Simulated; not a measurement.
# Se15Ti4Zr4, r2SCAN: a self-consistent calculation at fixed positions

Program: an electronic-structure code (development build), plane waves with its own PAW datasets. The cell is a crystal's, with a point defect. It was generated, and needn't be a real material.

## Input

Lengths are in Å, energies in eV and positions fractional. Keys for the starting density, mixing and convergence are left out.

```yaml
crystal:
  lattice:
    - [5.916175, 3.539191, 0.063027]
    - [-6.022854, 3.716554, -0.001631]
    - [0.065717, 0.103749, 12.369465]
  atoms:
    - { symbol: Se, position: [0.644837, 0.360348, 0.158056] }
    - { symbol: Se, position: [0.616915, 0.335649, 0.675978] }
    - { symbol: Se, position: [0.141473, 0.896938, 0.164368] }
    - { symbol: Se, position: [0.157379, 0.905212, 0.653633] }
    - { symbol: Se, position: [0.884424, 0.135326, 0.347681] }
    - { symbol: Se, position: [0.868116, 0.127176, 0.836136] }
    - { symbol: Se, position: [0.364501, 0.60956, 0.84554] }
    - { symbol: Ti, position: [0.012164, 0.008875, 0.9984] }
    - { symbol: Ti, position: [0.026625, 0.026392, 0.507441] }
    - { symbol: Ti, position: [0.49662, 0.485708, 0.006451] }
    - { symbol: Ti, position: [0.471059, 0.525121, 0.498396] }
    - { symbol: Se, position: [0.358409, 0.11745, 0.416917] }
    - { symbol: Se, position: [0.401431, 0.143836, 0.942988] }
    - { symbol: Se, position: [0.830597, 0.621828, 0.419719] }
    - { symbol: Se, position: [0.880477, 0.623938, 0.912884] }
    - { symbol: Se, position: [0.115198, 0.374069, 0.088191] }
    - { symbol: Se, position: [0.148979, 0.391356, 0.597691] }
    - { symbol: Se, position: [0.610641, 0.864666, 0.077511] }
    - { symbol: Se, position: [0.608548, 0.861629, 0.597759] }
    - { symbol: Zr, position: [0.224361, 0.236151, 0.258265] }
    - { symbol: Zr, position: [0.210008, 0.218713, 0.754186] }
    - { symbol: Zr, position: [0.739247, 0.72741, 0.242438] }
    - { symbol: Zr, position: [0.712634, 0.727614, 0.757524] }
kpoints:
  mp_grid: { grid: [3, 3, 2], shift: [0.5, 0.5, 0.0] }
magnetization:
  spin_polarized: false
scf:
  occupations: { method: cold, width: 0.0654 }
  lower_state_search: "off"
hamiltonian:
  pseudopotentials: { kind: paw }
  xc: r2scan
basis:
  ecutwfc: 500
```

## Result

- Free energy: -108995.5669 eV per cell, -4738.9377 eV per atom (its zero depends on the PAW datasets)
- Energy extrapolated to zero smearing: -108995.5703 eV per cell
- Valence electrons: 336
- k-points at the start of the run: 10
- Spin: not polarised

Electrons near each atom are the smooth valence density's integral over a sphere (radii in Å: Se 1.40, Ti 1.40, Zr 1.40). The spheres may overlap, only waves up to 11 Å⁻¹ are summed, and the values aren't ionic charges.

| Atom | Electrons |
|---|---|
| Se 1 | 15.14 |
| Se 2 | 15.03 |
| Se 3 | 15.25 |
| Se 4 | 15.28 |
| Se 5 | 15.29 |
| Se 6 | 15.30 |
| Se 7 | 15.29 |
| Ti 8 | 10.91 |
| Ti 9 | 11.06 |
| Ti 10 | 11.09 |
| Ti 11 | 10.91 |
| Se 12 | 15.24 |
| Se 13 | 15.20 |
| Se 14 | 15.22 |
| Se 15 | 15.14 |
| Se 16 | 15.16 |
| Se 17 | 15.36 |
| Se 18 | 15.13 |
| Se 19 | 15.24 |
| Zr 20 | 10.27 |
| Zr 21 | 10.37 |
| Zr 22 | 10.05 |
| Zr 23 | 10.22 |

Long-wave Fourier components of the smooth valence density, as its integral over the cell times exp(-iG·r), in electrons:

| h k l | d, Å | Re | Im |
|---|---|---|---|
| 0 0 1 | 12.368 | 11.6 | 14.6 |
| 0 1 0 | 6.281 | 11.7 | -18.8 |
| 0 0 2 | 6.184 | 15.7 | -16.2 |
| 1 0 0 | 6.118 | 3.36 | 2.83 |
| 1 -1 0 | 5.967 | 75.2 | -9.54 |
| 0 1 1 | 5.621 | -16.1 | -5.55 |
| 0 1 -1 | 5.580 | -0.69 | 9.97 |
| 1 0 1 | 5.528 | 2.67 | -8.99 |
| 1 0 -1 | 5.440 | -13.0 | 12.5 |
| 1 -1 1 | 5.398 | -22.0 | 0.28 |
| 1 -1 -1 | 5.351 | 11.4 | 5.30 |
| 0 1 2 | 4.426 | 3.33 | 7.38 |
| 1 0 2 | 4.394 | -25.2 | 2.53 |
| 0 1 -2 | 4.387 | -9.55 | 6.05 |

This state isn't known to be the ground state.
